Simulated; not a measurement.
# I4Al4, PBE: a self-consistent calculation at fixed positions

Program: an electronic-structure code (development build), plane waves with its own PAW datasets. The cell is a known structure type with other elements put in, then strained and with its atoms displaced. It was generated, and needn't be a real material.

## Input

Lengths are in Å, energies in eV and positions fractional. Keys for the starting density, mixing and convergence are left out.

```yaml
crystal:
  lattice:
    - [4.635502, 0.02812, -0.027204]
    - [0.02812, 4.668076, 0.040215]
    - [-0.076914, 0.113699, 13.135611]
  atoms:
    - { symbol: I, position: [0.232005, 0.262176, 0.163756] }
    - { symbol: I, position: [0.242477, 0.253804, 0.653832] }
    - { symbol: I, position: [0.749109, 0.734856, 0.338954] }
    - { symbol: I, position: [0.762016, 0.748313, 0.834465] }
    - { symbol: Al, position: [0.033104, 0.963296, 0.988271] }
    - { symbol: Al, position: [0.479761, 0.999563, 0.511906] }
    - { symbol: Al, position: [0.487813, 0.527435, 0.993921] }
    - { symbol: Al, position: [0.990761, 0.488526, 0.502309] }
kpoints:
  mp_grid: { grid: [4, 4, 2], shift: [0.0, 0.5, 0.0] }
magnetization:
  spin_polarized: false
scf:
  occupations: { method: fermi_dirac, width: 0.0879 }
  lower_state_search: "off"
hamiltonian:
  pseudopotentials: { kind: paw }
  xc: pbe
basis:
  ecutwfc: 420
```

## Result

- Free energy: -32197.8511 eV per cell, -4024.7314 eV per atom (its zero depends on the PAW datasets)
- Energy extrapolated to zero smearing: -32197.7473 eV per cell
- Valence electrons: 80
- k-points at the start of the run: 16
- Spin: not polarised

Electrons near each atom are the smooth valence density's integral over a sphere (radii in Å: I 1.40, Al 1.40). The spheres may overlap, only waves up to 11 Å⁻¹ are summed, and the values aren't ionic charges.

| Atom | Electrons |
|---|---|
| I 1 | 15.08 |
| I 2 | 15.22 |
| I 3 | 15.10 |
| I 4 | 15.16 |
| Al 5 | 1.79 |
| Al 6 | 1.85 |
| Al 7 | 1.77 |
| Al 8 | 1.87 |

Long-wave Fourier components of the smooth valence density, as the integral over the cell of the density times exp(-iG·r), in electrons:

| h k l | d, Å | Re | Im |
|---|---|---|---|
| 0 0 1 | 13.133 | -1.26 | 0.17 |
| 0 0 2 | 6.567 | -18.0 | -0.60 |
| 0 1 0 | 4.667 | -2.75 | 0.53 |
| 1 0 0 | 4.635 | 3.03 | -0.48 |
| 0 1 1 | 4.422 | -0.49 | 2.67 |
| 1 0 -1 | 4.387 | 1.42 | -0.16 |
| 0 0 3 | 4.378 | -0.49 | 2.12 |
| 0 1 -1 | 4.374 | 0.94 | -0.65 |
| 1 0 1 | 4.355 | 0.37 | 0.07 |
| 0 1 2 | 3.836 | -42.4 | -0.95 |
| 1 0 -2 | 3.808 | 41.9 | -0.84 |
| 0 1 -2 | 3.773 | 44.2 | -0.73 |
| 1 0 2 | 3.766 | -44.2 | -2.48 |
| 1 1 0 | 3.309 | -43.5 | -1.24 |

This state isn't known to be the ground state.
